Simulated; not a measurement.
# LiBr4Rb2, PBE: a self-consistent calculation at fixed positions

Program: an electronic-structure code (development build), plane waves with its own PAW datasets. The cell is a crystal's, with a point defect. It was generated, and needn't be a real material.

## Input

Lengths are in Å, energies in eV and positions fractional. Keys for the starting density, mixing and convergence are left out.

```yaml
crystal:
  lattice:
    - [0.004328, 4.588491, 0.050338]
    - [7.824252, -2.286748, 0.106247]
    - [-0.13305, -0.088287, -7.715244]
  atoms:
    - { symbol: Li, position: [0.934216, 0.772023, 0.728187] }
    - { symbol: Br, position: [0.059827, 0.003, 0.026463] }
    - { symbol: Br, position: [0.01388, 0.022585, 0.464351] }
    - { symbol: Br, position: [0.296123, 0.595887, 0.750778] }
    - { symbol: Br, position: [0.716562, 0.366681, 0.196921] }
    - { symbol: Rb, position: [0.637993, 0.271459, 0.721246] }
    - { symbol: Rb, position: [0.353611, 0.747704, 0.249828] }
kpoints:
  mp_grid: { grid: [4, 3, 3], shift: [0.5, 0.5, 0.0] }
magnetization:
  spin_polarized: false
scf:
  occupations: { method: fermi_dirac }
  lower_state_search: "off"
hamiltonian:
  pseudopotentials: { kind: paw }
  xc: pbe
total_charge: 1
basis:
  ecutwfc: 420
```

## Result

- Free energy: -17881.3247 eV per cell, -2554.4750 eV per atom (its zero depends on the PAW datasets)
- Energy extrapolated to zero smearing: -17881.1246 eV per cell
- Valence electrons: 48
- k-points at the start of the run: 18
- Spin: not polarised

Electrons near each atom are the smooth valence density's integral over a sphere (radii in Å: Li 1.40, Br 1.40, Rb 1.40). The spheres may overlap, only waves up to 11 Å⁻¹ are summed, and the values aren't ionic charges.

| Atom | Electrons |
|---|---|
| Li 1 | 2.42 |
| Br 2 | 5.83 |
| Br 3 | 5.89 |
| Br 4 | 6.00 |
| Br 5 | 5.77 |
| Rb 6 | 7.42 |
| Rb 7 | 7.43 |

Long-wave Fourier components of the smooth valence density, as its integral over the cell times exp(-iG·r), in electrons:

| h k l | d, Å | Re | Im |
|---|---|---|---|
| 0 1 0 | 7.823 | 2.25 | 0.54 |
| 0 0 1 | 7.710 | 0.39 | 0.41 |
| 0 1 -1 | 5.587 | -5.05 | 3.98 |
| 0 1 1 | 5.401 | 2.96 | -3.38 |
| 1 0 0 | 4.404 | 1.07 | -1.50 |
| 1 -1 0 | 4.401 | -2.84 | -3.16 |
| 0 2 0 | 3.912 | -3.50 | 0.79 |
| 1 0 -1 | 3.876 | 1.61 | -0.44 |
| 0 0 2 | 3.855 | -12.1 | -4.47 |
| 1 -1 -1 | 3.842 | -2.29 | -2.88 |
| 1 -1 1 | 3.803 | 1.28 | -0.54 |
| 1 0 1 | 3.774 | -1.91 | -0.87 |
| 0 2 -1 | 3.537 | -3.55 | 3.02 |
| 0 1 -2 | 3.506 | 14.8 | -4.76 |

This state isn't known to be the ground state.
